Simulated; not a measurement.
# Rh8P4, r2SCAN: a self-consistent calculation at fixed positions

Program: an electronic-structure code (development build), plane waves with its own PAW datasets. The cell is strained, with displaced atoms. It was generated, and needn't be a real material.

## Input

Lengths are in Å, energies in eV and positions fractional. Keys for the starting density, mixing and convergence are left out.

```yaml
crystal:
  lattice:
    - [-2.741249, 5.429372, 2.740682]
    - [2.714464, -2.732409, 5.490025]
    - [2.711373, 2.705662, -0.011828]
  atoms:
    - { symbol: Rh, position: [0.13421, 0.211537, 0.411355] }
    - { symbol: Rh, position: [0.14227, 0.725547, 0.890377] }
    - { symbol: Rh, position: [0.642619, 0.954031, 0.132905] }
    - { symbol: Rh, position: [0.639246, 0.415551, 0.655121] }
    - { symbol: Rh, position: [0.362471, 0.539164, 0.298291] }
    - { symbol: Rh, position: [0.352515, 0.080903, 0.857162] }
    - { symbol: Rh, position: [0.870303, 0.315993, 0.058488] }
    - { symbol: Rh, position: [0.889308, 0.828087, 0.547455] }
    - { symbol: P, position: [0.015581, 0.019766, 0.980635] }
    - { symbol: P, position: [0.017547, 0.550503, 0.477919] }
    - { symbol: P, position: [0.507748, 0.755176, 0.815551] }
    - { symbol: P, position: [0.46557, 0.243153, 0.269417] }
kpoints:
  mp_grid: { grid: [3, 3, 5], shift: [0.5, 0.5, 0.5] }
magnetization:
  spin_polarized: false
scf:
  occupations: { method: fermi_dirac }
  lower_state_search: "off"
hamiltonian:
  pseudopotentials: { kind: paw }
  xc: r2scan
basis:
  ecutwfc: 500
```

## Result

- Free energy: -54364.6800 eV per cell, -4530.3900 eV per atom (its zero depends on the PAW datasets)
- Energy extrapolated to zero smearing: -54364.6115 eV per cell
- Valence electrons: 156
- k-points at the start of the run: 23
- Spin: not polarised

Electrons near each atom are the smooth valence density's integral over a sphere (radii in Å: Rh 1.40, P 1.39). The spheres may overlap, only waves up to 11 Å⁻¹ are summed, and the values aren't ionic charges.

| Atom | Electrons |
|---|---|
| Rh 1 | 17.09 |
| Rh 2 | 16.90 |
| Rh 3 | 16.81 |
| Rh 4 | 16.61 |
| Rh 5 | 16.92 |
| Rh 6 | 17.11 |
| Rh 7 | 16.61 |
| Rh 8 | 16.85 |
| P 9 | 6.05 |
| P 10 | 5.76 |
| P 11 | 5.57 |
| P 12 | 6.23 |

Long-wave Fourier components of the smooth valence density, as the integral over the cell of the density times exp(-iG·r), in electrons:

| h k l | d, Å | Re | Im |
|---|---|---|---|
| 0 1 0 | 6.612 | 2.82 | -6.64 |
| 1 0 0 | 6.309 | 3.54 | -4.04 |
| 1 -1 0 | 5.001 | 2.16 | -3.84 |
| 1 1 0 | 4.225 | 3.40 | 5.51 |
| 0 0 1 | 3.671 | 4.93 | -0.81 |
| 1 0 1 | 3.660 | -6.28 | 0.63 |
| 0 2 0 | 3.306 | -4.42 | 8.58 |
| 1 -1 1 | 3.276 | 2.12 | -2.12 |
| 0 1 1 | 3.271 | 3.99 | 3.36 |
| 2 0 0 | 3.154 | -4.27 | -0.19 |
| 1 -2 0 | 3.153 | 7.28 | 0.79 |
| 0 1 -1 | 3.151 | 21.9 | -3.17 |
| 1 1 1 | 3.132 | 4.04 | -0.85 |
| 2 -1 0 | 3.052 | -1.81 | -5.61 |

This state isn't known to be the ground state.
